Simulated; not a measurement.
# Si4Ti4Sn4, LDA: a self-consistent calculation at fixed positions

Program: an electronic-structure code (development build), plane waves with its own PAW datasets. The cell is a known structure type with other elements put in, then strained and with its atoms displaced. It was generated, and needn't be a real material.

## Input

Lengths are in Å, energies in eV and positions fractional. Keys for the starting density, mixing and convergence are left out.

```yaml
crystal:
  lattice:
    - [-5.206087, -0.009929, 0.018474]
    - [2.570817, 0.018202, 9.076778]
    - [2.611948, 4.677079, -0.002432]
  atoms:
    - { symbol: Si, position: [0.550102, 0.11695, 0.295485] }
    - { symbol: Si, position: [0.722297, 0.398615, 0.253614] }
    - { symbol: Si, position: [0.517822, 0.918975, 0.799267] }
    - { symbol: Si, position: [0.293084, 0.620064, 0.72418] }
    - { symbol: Ti, position: [0.980538, 0.9904, 0.285462] }
    - { symbol: Ti, position: [0.237509, 0.48936, 0.220043] }
    - { symbol: Ti, position: [0.028218, 0.984709, 0.779312] }
    - { symbol: Ti, position: [0.768409, 0.504065, 0.745544] }
    - { symbol: Sn, position: [0.322942, 0.290943, 0.586125] }
    - { symbol: Sn, position: [0.910631, 0.240694, 0.948203] }
    - { symbol: Sn, position: [0.682937, 0.758601, 0.402572] }
    - { symbol: Sn, position: [0.027881, 0.759744, 0.102499] }
kpoints:
  mp_grid: { grid: [4, 2, 4], shift: [0.5, 0.5, 0.5] }
magnetization:
  spin_polarized: false
scf:
  occupations: { method: fermi_dirac }
  lower_state_search: "off"
hamiltonian:
  pseudopotentials: { kind: paw }
  xc: lda
basis:
  ecutwfc: 420
```

## Result

- Free energy: -35753.1314 eV per cell, -2979.4276 eV per atom (its zero depends on the PAW datasets)
- Energy extrapolated to zero smearing: -35752.9564 eV per cell
- Valence electrons: 120
- k-points at the start of the run: 16
- Spin: not polarised

Electrons near each atom are the smooth valence density's integral over a sphere (radii in Å: Si 1.40, Ti 1.40, Sn 1.40). The spheres may overlap, only waves up to 11 Å⁻¹ are summed, and the values aren't ionic charges.

| Atom | Electrons |
|---|---|
| Si 1 | 3.11 |
| Si 2 | 3.20 |
| Si 3 | 3.24 |
| Si 4 | 3.06 |
| Ti 5 | 11.27 |
| Ti 6 | 11.26 |
| Ti 7 | 11.13 |
| Ti 8 | 11.23 |
| Sn 9 | 12.53 |
| Sn 10 | 12.49 |
| Sn 11 | 12.53 |
| Sn 12 | 12.52 |

Long-wave Fourier components of the smooth valence density, as its integral over the cell times exp(-iG·r), in electrons:

| h k l | d, Å | Re | Im |
|---|---|---|---|
| 0 1 0 | 9.086 | -0.82 | 1.39 |
| 0 0 1 | 4.672 | 1.56 | -3.58 |
| 0 2 0 | 4.543 | -1.45 | 9.91 |
| 1 0 -1 | 4.423 | 27.6 | 4.97 |
| 1 -1 -1 | 4.413 | -32.7 | 1.80 |
| 1 0 0 | 4.413 | 25.4 | 4.47 |
| 1 -1 0 | 4.397 | 25.0 | -0.04 |
| 0 1 1 | 4.160 | 15.8 | -2.55 |
| 0 1 -1 | 4.150 | -12.9 | 0.58 |
| 1 1 -1 | 3.649 | -2.21 | -3.42 |
| 1 1 0 | 3.646 | 6.27 | 5.78 |
| 1 -2 -1 | 3.632 | 3.35 | -6.70 |
| 1 -2 0 | 3.620 | 4.29 | -5.13 |
| 0 2 1 | 3.262 | -0.05 | 0.50 |

This state isn't known to be the ground state.
